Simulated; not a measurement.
# Sn2Li5, PBE: a self-consistent calculation at fixed positions

Program: an electronic-structure code (development build), plane waves with its own PAW datasets. The cell is disordered. It was generated, and needn't be a real material.

## Input

Lengths are in Å, energies in eV and positions fractional. Keys for the starting density, mixing and convergence are left out.

```yaml
crystal:
  lattice:
    - [4.762237, -0.216195, -0.064879]
    - [0.022303, 5.572467, 0.006976]
    - [0.714104, -0.731931, 5.292783]
  atoms:
    - { symbol: Sn, position: [0.712598, 0.1388, 0.320859] }
    - { symbol: Sn, position: [0.089233, 0.988104, 0.806265] }
    - { symbol: Li, position: [0.863779, 0.690941, 0.417582] }
    - { symbol: Li, position: [0.154714, 0.481547, 0.729744] }
    - { symbol: Li, position: [0.632303, 0.285893, 0.831748] }
    - { symbol: Li, position: [0.434308, 0.758986, 0.073402] }
    - { symbol: Li, position: [0.232465, 0.341465, 0.226185] }
kpoints:
  mp_grid: { grid: [4, 3, 4], shift: [0.0, 0.0, 0.0] }
magnetization:
  spin_polarized: false
scf:
  occupations: { method: fermi_dirac }
  lower_state_search: "off"
hamiltonian:
  pseudopotentials: { kind: paw }
  xc: pbe
basis:
  ecutwfc: 420
```

## Result

- Free energy: -13072.7274 eV per cell, -1867.5325 eV per atom (its zero depends on the PAW datasets)
- Energy extrapolated to zero smearing: -13072.6837 eV per cell
- Valence electrons: 43
- k-points at the start of the run: 26
- Spin: not polarised

Electrons near each atom are the smooth valence density's integral over a sphere (radii in Å: Sn 1.40, Li 1.40). The spheres may overlap, only waves up to 11 Å⁻¹ are summed, and the values aren't ionic charges.

| Atom | Electrons |
|---|---|
| Sn 1 | 12.25 |
| Sn 2 | 12.21 |
| Li 3 | 2.62 |
| Li 4 | 2.66 |
| Li 5 | 2.73 |
| Li 6 | 2.63 |
| Li 7 | 2.77 |

Long-wave Fourier components of the smooth valence density, as its integral over the cell times exp(-iG·r), in electrons:

| h k l | d, Å | Re | Im |
|---|---|---|---|
| 0 1 0 | 5.521 | 14.1 | -8.10 |
| 0 0 1 | 5.303 | 0.34 | 0.24 |
| 1 0 0 | 4.729 | 6.11 | 3.14 |
| 0 1 -1 | 4.100 | 6.90 | -0.05 |
| 1 0 1 | 3.762 | 12.2 | 2.30 |
| 1 -1 0 | 3.636 | -1.39 | 0.01 |
| 0 1 1 | 3.598 | -3.86 | 4.64 |
| 1 1 0 | 3.548 | 11.1 | 5.34 |
| 1 0 -1 | 3.335 | -11.1 | -15.6 |
| 1 -1 1 | 3.285 | 13.3 | 9.00 |
| 1 1 1 | 2.958 | 10.6 | -0.95 |
| 1 1 -1 | 2.939 | -4.35 | -10.4 |
| 1 -1 -1 | 2.777 | -4.56 | -9.72 |
| 0 2 0 | 2.760 | 2.39 | -4.41 |

This state isn't known to be the ground state.
